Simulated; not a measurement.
# Yb2Gd2Se6, PBE +U: a self-consistent calculation at fixed positions

Program: an electronic-structure code (development build), plane waves with its own PAW datasets. The cell is a known structure type with other elements put in, at an estimated volume. It was generated, and needn't be a real material.

## Input

Lengths are in Å, energies in eV and positions fractional. Keys for the starting density, mixing and convergence are left out.

```yaml
crystal:
  lattice:
    - [3.95022725, 0.0, 0.0]
    - [1.97511362, -6.41369427, 0.0]
    - [0.0, 0.0, -9.70522296]
  atoms:
    - { symbol: Yb, position: [0.0, 0.0, 0.0], spin: 1.0 }
    - { symbol: Yb, position: [0.0, 0.0, 0.5], spin: 1.0 }
    - { symbol: Gd, position: [0.74821, 0.50358, 0.75], spin: 7.0 }
    - { symbol: Gd, position: [0.25179, 0.49642, 0.25], spin: 7.0 }
    - { symbol: Se, position: [0.08601, 0.82798, 0.75], spin: 0.0 }
    - { symbol: Se, position: [0.91399, 0.17202, 0.25], spin: 0.0 }
    - { symbol: Se, position: [0.35619, 0.28762, 0.93755], spin: 0.0 }
    - { symbol: Se, position: [0.64381, 0.71238, 0.43755], spin: 0.0 }
    - { symbol: Se, position: [0.64381, 0.71238, 0.06245], spin: 0.0 }
    - { symbol: Se, position: [0.35619, 0.28762, 0.56245], spin: 0.0 }
kpoints:
  mp_grid: { grid: [5, 3, 2], shift: [0.0, 0.0, 0.0] }
magnetization:
  spin_polarized: true
scf:
  occupations: { method: fermi_dirac }
hamiltonian:
  pseudopotentials: { kind: paw }
  xc: pbe
  hubbard:
    projectors: all-electron-ortho-atomic
    sites:
      - { species: Gd, l: f, u_eff: 6.84 }
      - { species: Yb, l: f, u_eff: 4.83 }
basis:
  ecutwfc: 420
```

## Result

- Free energy: -79083.6900 eV per cell, -7908.3690 eV per atom (its zero depends on the PAW datasets)
- Energy extrapolated to zero smearing: -79083.6112 eV per cell
- Valence electrons: 180
- k-points at the start of the run: 16
- Spin: collinear
- Total spin moment of the cell: about 15.2 μB

Electrons near each atom are the smooth valence density's integral over a sphere (radii in Å: Yb 1.40, Gd 1.40, Se 1.40). The spheres may overlap, only waves up to 11 Å⁻¹ are summed, and the values aren't ionic charges. The spin moments are the program's own, from other spheres that don't overlap.

| Atom | Electrons | Spin moment, μB |
|---|---|---|
| Yb 1 | 22.14 | 0.56 |
| Yb 2 | 22.14 | 0.56 |
| Gd 3 | 15.58 | 7.02 |
| Gd 4 | 15.58 | 7.02 |
| Se 5 | 15.22 | -0.02 |
| Se 6 | 15.22 | -0.02 |
| Se 7 | 15.12 | -0.03 |
| Se 8 | 15.12 | -0.03 |
| Se 9 | 15.12 | -0.03 |
| Se 10 | 15.12 | -0.03 |

Long-wave Fourier components of the smooth valence density, as its integral over the cell times exp(-iG·r), in electrons:

| h k l | d, Å | Re | Im |
|---|---|---|---|
| 0 1 0 | 6.414 | 12.4 | 0.00 |
| 0 1 1 | 5.351 | -4.61 | 0.00 |
| 0 1 -1 | 5.351 | 4.61 | 0.00 |
| 0 0 2 | 4.853 | 23.7 | 0.00 |
| 0 1 2 | 3.870 | 41.8 | 0.00 |
| 0 1 -2 | 3.870 | 41.8 | 0.00 |
| 1 0 0 | 3.775 | 27.0 | 0.00 |
| 1 1 0 | 3.775 | 27.0 | 0.00 |
| 1 0 1 | 3.518 | 3.52 | 0.00 |
| 1 0 -1 | 3.518 | -3.52 | 0.00 |
| 1 1 1 | 3.518 | -3.52 | 0.00 |
| 1 1 -1 | 3.518 | 3.52 | 0.00 |
| 0 2 0 | 3.207 | 2.54 | 0.00 |
| 0 2 1 | 3.045 | -25.1 | 0.00 |

A later search on this cell and these settings reached a lower state, so the state above isn't the ground state.
